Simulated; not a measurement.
# RbSb3Ta, PBE: a self-consistent calculation at fixed positions

Program: an electronic-structure code (development build), plane waves with its own PAW datasets. The cell is a known structure type with other elements put in, at an estimated volume. It was generated, and needn't be a real material.

## Input

Lengths are in Å, energies in eV and positions fractional. Keys for the starting density, mixing and convergence are left out.

```yaml
crystal:
  lattice:
    - [4.997622, 0.0, 0.0]
    - [0.0, 4.997622, 0.0]
    - [0.0, 0.0, 4.997622]
  atoms:
    - { symbol: Rb, position: [0.0, 0.0, 0.0] }
    - { symbol: Sb, position: [0.5, 0.5, 0.0] }
    - { symbol: Sb, position: [0.0, 0.5, 0.5] }
    - { symbol: Sb, position: [0.5, 0.0, 0.5] }
    - { symbol: Ta, position: [0.5, 0.5, 0.5] }
kpoints:
  mp_grid: { grid: [4, 4, 4], shift: [0.0, 0.0, 0.0] }
magnetization:
  spin_polarized: false
scf:
  occupations: { method: fermi_dirac }
  lower_state_search: "off"
hamiltonian:
  pseudopotentials: { kind: paw }
  xc: pbe
basis:
  ecutwfc: 420
```

## Result

- Free energy: -32650.4103 eV per cell, -6530.0821 eV per atom (its zero depends on the PAW datasets)
- Energy extrapolated to zero smearing: -32650.3472 eV per cell
- Valence electrons: 67
- k-points at the start of the run: 10
- Spin: not polarised

Electrons near each atom are the smooth valence density's integral over a sphere (radii in Å: Rb 1.40, Sb 1.40, Ta 1.40). The spheres may overlap, only waves up to 11 Å⁻¹ are summed, and the values aren't ionic charges.

| Atom | Electrons |
|---|---|
| Rb 1 | 7.54 |
| Sb 2 | 13.41 |
| Sb 3 | 13.41 |
| Sb 4 | 13.41 |
| Ta 5 | 12.01 |

Long-wave Fourier components of the smooth valence density, as its integral over the cell times exp(-iG·r), in electrons:

| h k l | d, Å | Re | Im |
|---|---|---|---|
| 0 0 1 | 4.998 | -15.6 | 0.00 |
| 0 1 0 | 4.998 | -15.6 | 0.00 |
| 1 0 0 | 4.998 | -15.6 | 0.00 |
| 0 1 1 | 3.534 | 2.85 | 0.00 |
| 0 1 -1 | 3.534 | 2.85 | 0.00 |
| 1 0 1 | 3.534 | 2.85 | 0.00 |
| 1 0 -1 | 3.534 | 2.85 | 0.00 |
| 1 1 0 | 3.534 | 2.85 | 0.00 |
| 1 -1 0 | 3.534 | 2.85 | 0.00 |
| 1 1 1 | 2.885 | 23.4 | 0.00 |
| 1 1 -1 | 2.885 | 23.4 | 0.00 |
| 1 -1 1 | 2.885 | 23.4 | 0.00 |
| 1 -1 -1 | 2.885 | 23.4 | 0.00 |
| 0 0 2 | 2.499 | 30.7 | 0.00 |

This state isn't known to be the ground state.
